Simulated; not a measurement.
# O8Pt2Co2, revPBE +U: a self-consistent calculation at fixed positions

Program: an electronic-structure code (development build), plane waves with its own PAW datasets. The cell is a known structure type with other elements put in, at an estimated volume. It was generated, and needn't be a real material.

## Input

Lengths are in Å, energies in eV and positions fractional. Keys for the starting density, mixing and convergence are left out.

```yaml
crystal:
  lattice:
    - [4.672144, 0.0, 0.0]
    - [0.0, 5.690155, 0.0]
    - [0.0, 0.0, 4.953985]
  atoms:
    - { symbol: O, position: [0.254, 0.3757, 0.3939] }
    - { symbol: O, position: [0.746, 0.3757, 0.1061] }
    - { symbol: O, position: [0.746, 0.6243, 0.6061] }
    - { symbol: O, position: [0.254, 0.6243, 0.8939] }
    - { symbol: Pt, position: [0.0, 0.1773, 0.25] }
    - { symbol: Pt, position: [0.0, 0.8227, 0.75] }
    - { symbol: O, position: [0.2176, 0.108, 0.9321] }
    - { symbol: O, position: [0.7824, 0.108, 0.5679] }
    - { symbol: O, position: [0.7824, 0.892, 0.0679] }
    - { symbol: O, position: [0.2176, 0.892, 0.4321] }
    - { symbol: Co, position: [0.5, 0.6712, 0.25] }
    - { symbol: Co, position: [0.5, 0.3288, 0.75] }
kpoints:
  mp_grid: { grid: [4, 3, 4], shift: [0.5, 0.0, 0.0] }
magnetization:
  spin_polarized: false
scf:
  occupations: { method: fermi_dirac }
  lower_state_search: "off"
hamiltonian:
  pseudopotentials: { kind: paw }
  xc: revpbe
  hubbard:
    projectors: all-electron-ortho-atomic
    sites: [{ species: Pt, l: d, u_eff: 6.53 }]
basis:
  ecutwfc: 420
```

## Result

- Free energy: -39848.7428 eV per cell, -3320.7286 eV per atom (its zero depends on the PAW datasets)
- Energy extrapolated to zero smearing: -39848.5459 eV per cell
- Valence electrons: 118
- k-points at the start of the run: 16
- Spin: not polarised

Electrons near each atom are the smooth valence density's integral over a sphere (radii in Å: O 0.95, Pt 1.40, Co 1.39). The spheres may overlap, only waves up to 11 Å⁻¹ are summed, and the values aren't ionic charges.

| Atom | Electrons |
|---|---|
| O 1 | 5.70 |
| O 2 | 5.70 |
| O 3 | 5.70 |
| O 4 | 5.70 |
| Pt 5 | 18.23 |
| Pt 6 | 18.23 |
| O 7 | 5.67 |
| O 8 | 5.67 |
| O 9 | 5.67 |
| O 10 | 5.67 |
| Co 11 | 16.42 |
| Co 12 | 16.42 |

Eigenvalues of the Hubbard occupation matrices (for one spin):

- Pt 5 5d: 0.54 0.54 0.93 0.95 0.95
- Pt 6 5d: 0.54 0.54 0.93 0.95 0.95

Long-wave Fourier components of the smooth valence density, as its integral over the cell times exp(-iG·r), in electrons:

| h k l | d, Å | Re | Im |
|---|---|---|---|
| 0 1 0 | 5.690 | 0.42 | 0.00 |
| 1 0 0 | 4.672 | 2.75 | 0.00 |
| 0 1 1 | 3.736 | -1.94 | 0.00 |
| 0 1 -1 | 3.736 | 1.94 | 0.00 |
| 1 1 0 | 3.611 | 26.9 | 0.00 |
| 1 -1 0 | 3.611 | 26.9 | 0.00 |
| 1 1 1 | 2.918 | -39.1 | 0.00 |
| 1 1 -1 | 2.918 | 38.8 | 0.00 |
| 1 -1 1 | 2.918 | 39.1 | 0.00 |
| 1 -1 -1 | 2.918 | -38.8 | 0.00 |
| 0 2 0 | 2.845 | -21.8 | 0.00 |
| 0 0 2 | 2.477 | -26.2 | 0.00 |
| 0 2 1 | 2.467 | -16.8 | 0.00 |
| 0 2 -1 | 2.467 | 16.8 | 0.00 |

This state isn't known to be the ground state.
